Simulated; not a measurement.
# Cd4O6Br4, a composed functional: a self-consistent calculation at fixed positions

Program: an electronic-structure code (development build), plane waves with its own PAW datasets. The cell is a known structure type with other elements put in, then strained and with its atoms displaced. It was generated, and needn't be a real material.

## Input

Lengths are in Å, energies in eV and positions fractional. Keys for the starting density, mixing and convergence are left out.

```yaml
crystal:
  lattice:
    - [6.226166, 0.070533, 0.088483]
    - [0.073897, 6.410222, 0.041078]
    - [-2.719628, 0.004434, 5.887839]
  atoms:
    - { symbol: Cd, position: [0.311236, 0.122506, 0.067161] }
    - { symbol: Cd, position: [0.680855, 0.610276, 0.428543] }
    - { symbol: Cd, position: [0.704379, 0.889772, 0.957127] }
    - { symbol: Cd, position: [0.313196, 0.384674, 0.572277] }
    - { symbol: O, position: [0.366205, 0.383055, 0.241657] }
    - { symbol: O, position: [0.607422, 0.906396, 0.233185] }
    - { symbol: O, position: [0.636613, 0.608028, 0.726594] }
    - { symbol: O, position: [0.38915, 0.111421, 0.742263] }
    - { symbol: Br, position: [0.189126, 0.844842, 0.372004] }
    - { symbol: Br, position: [0.826635, 0.344804, 0.090403] }
    - { symbol: Br, position: [0.828508, 0.13632, 0.57813] }
    - { symbol: Br, position: [0.191012, 0.637629, 0.948879] }
    - { symbol: O, position: [0.037545, 0.01582, 0.007427] }
    - { symbol: O, position: [0.019667, 0.495958, 0.512677] }
kpoints:
  mp_grid: { grid: [3, 3, 3], shift: [0.5, 0.0, 0.0] }
magnetization:
  spin_polarized: false
scf:
  occupations: { method: fermi_dirac, width: 0.0696 }
  lower_state_search: "off"
hamiltonian:
  pseudopotentials: { kind: paw }
  xc: { exchange: rpw86, correlation: lda }
basis:
  ecutwfc: 420
```

## Result

- Free energy: -48323.2454 eV per cell, -3451.6604 eV per atom (its zero depends on the PAW datasets)
- Energy extrapolated to zero smearing: -48323.1408 eV per cell
- Valence electrons: 144
- k-points at the start of the run: 14
- Spin: not polarised

Electrons near each atom are the smooth valence density's integral over a sphere (radii in Å: Cd 1.40, O 0.95, Br 1.40). The spheres may overlap, only waves up to 11 Å⁻¹ are summed, and the values aren't ionic charges.

| Atom | Electrons |
|---|---|
| Cd 1 | 19.57 |
| Cd 2 | 18.87 |
| Cd 3 | 18.76 |
| Cd 4 | 19.22 |
| O 5 | 5.57 |
| O 6 | 5.57 |
| O 7 | 5.53 |
| O 8 | 5.54 |
| Br 9 | 5.89 |
| Br 10 | 5.89 |
| Br 11 | 5.84 |
| Br 12 | 5.84 |
| O 13 | 5.70 |
| O 14 | 5.63 |

Long-wave Fourier components of the smooth valence density, as its integral over the cell times exp(-iG·r), in electrons:

| h k l | d, Å | Re | Im |
|---|---|---|---|
| 0 1 0 | 6.409 | -0.10 | -2.91 |
| 0 0 1 | 5.926 | 2.28 | -4.85 |
| 1 0 0 | 5.688 | -21.8 | -2.11 |
| 1 0 -1 | 5.325 | 2.26 | -1.63 |
| 0 1 1 | 4.377 | 49.0 | -2.56 |
| 0 1 -1 | 4.325 | 43.8 | 2.40 |
| 1 1 0 | 4.310 | -35.1 | 1.37 |
| 1 -1 0 | 4.200 | 36.4 | 0.82 |
| 1 1 -1 | 4.123 | 0.84 | 2.11 |
| 1 -1 -1 | 4.069 | 0.39 | -1.36 |
| 1 0 1 | 3.460 | 1.97 | 0.58 |
| 1 0 -2 | 3.218 | 37.0 | -0.07 |
| 0 2 0 | 3.204 | 17.3 | -1.36 |
| 2 0 -1 | 3.103 | -0.67 | -0.53 |

This state isn't known to be the ground state.
